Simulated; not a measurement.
# Mn4S8, r2SCAN: a self-consistent calculation at fixed positions

Program: an electronic-structure code (development build), plane waves with its own PAW datasets. The cell is a known structure type with other elements put in, at an estimated volume. It was generated, and needn't be a real material.

## Input

Lengths are in Å, energies in eV and positions fractional. Keys for the starting density, mixing and convergence are left out.

```yaml
crystal:
  lattice:
    - [5.597951, 0.0, 0.0]
    - [0.0, 5.597951, 0.0]
    - [0.0, 0.0, 5.597951]
  atoms:
    - { symbol: Mn, position: [0.0, 0.0, 0.0] }
    - { symbol: Mn, position: [0.5, 0.0, 0.5] }
    - { symbol: Mn, position: [0.5, 0.5, 0.0] }
    - { symbol: Mn, position: [0.0, 0.5, 0.5] }
    - { symbol: S, position: [0.384, 0.384, 0.384] }
    - { symbol: S, position: [0.116, 0.616, 0.884] }
    - { symbol: S, position: [0.884, 0.116, 0.616] }
    - { symbol: S, position: [0.616, 0.884, 0.116] }
    - { symbol: S, position: [0.616, 0.616, 0.616] }
    - { symbol: S, position: [0.884, 0.384, 0.116] }
    - { symbol: S, position: [0.116, 0.884, 0.384] }
    - { symbol: S, position: [0.384, 0.116, 0.884] }
kpoints:
  mp_grid: { grid: [3, 3, 3], shift: [0.0, 0.0, 0.0] }
magnetization:
  spin_polarized: false
scf:
  occupations: { method: fermi_dirac }
  lower_state_search: "off"
hamiltonian:
  pseudopotentials: { kind: paw }
  xc: r2scan
basis:
  ecutwfc: 500
```

## Result

- Free energy: -22866.4847 eV per cell, -1905.5404 eV per atom (its zero depends on the PAW datasets)
- Energy extrapolated to zero smearing: -22866.1478 eV per cell
- Valence electrons: 108
- k-points at the start of the run: 4
- Spin: not polarised

Electrons near each atom are the smooth valence density's integral over a sphere (radii in Å: Mn 1.40, S 1.32). The spheres may overlap, only waves up to 11 Å⁻¹ are summed, and the values aren't ionic charges.

| Atom | Electrons |
|---|---|
| Mn 1 | 14.94 |
| Mn 2 | 14.94 |
| Mn 3 | 14.94 |
| Mn 4 | 14.94 |
| S 5 | 5.50 |
| S 6 | 5.50 |
| S 7 | 5.50 |
| S 8 | 5.50 |
| S 9 | 5.50 |
| S 10 | 5.50 |
| S 11 | 5.50 |
| S 12 | 5.50 |

Long-wave Fourier components of the smooth valence density, as its integral over the cell times exp(-iG·r), in electrons:

| h k l | d, Å | Re | Im |
|---|---|---|---|
| 1 1 1 | 3.232 | 34.1 | 0.00 |
| 1 1 -1 | 3.232 | 34.1 | 0.00 |
| 1 -1 1 | 3.232 | 34.1 | 0.00 |
| 1 -1 -1 | 3.232 | 34.1 | 0.00 |
| 0 0 2 | 2.799 | 41.9 | 0.00 |
| 0 2 0 | 2.799 | 41.9 | 0.00 |
| 2 0 0 | 2.799 | 41.9 | 0.00 |
| 0 2 1 | 2.503 | 9.38 | 0.00 |
| 0 2 -1 | 2.503 | -9.38 | 0.00 |
| 1 0 2 | 2.503 | 9.38 | 0.00 |
| 1 0 -2 | 2.503 | -9.38 | 0.00 |
| 2 1 0 | 2.503 | 9.38 | 0.00 |
| 2 -1 0 | 2.503 | -9.38 | 0.00 |
| 1 1 2 | 2.285 | -5.36 | 0.00 |

This state isn't known to be the ground state.
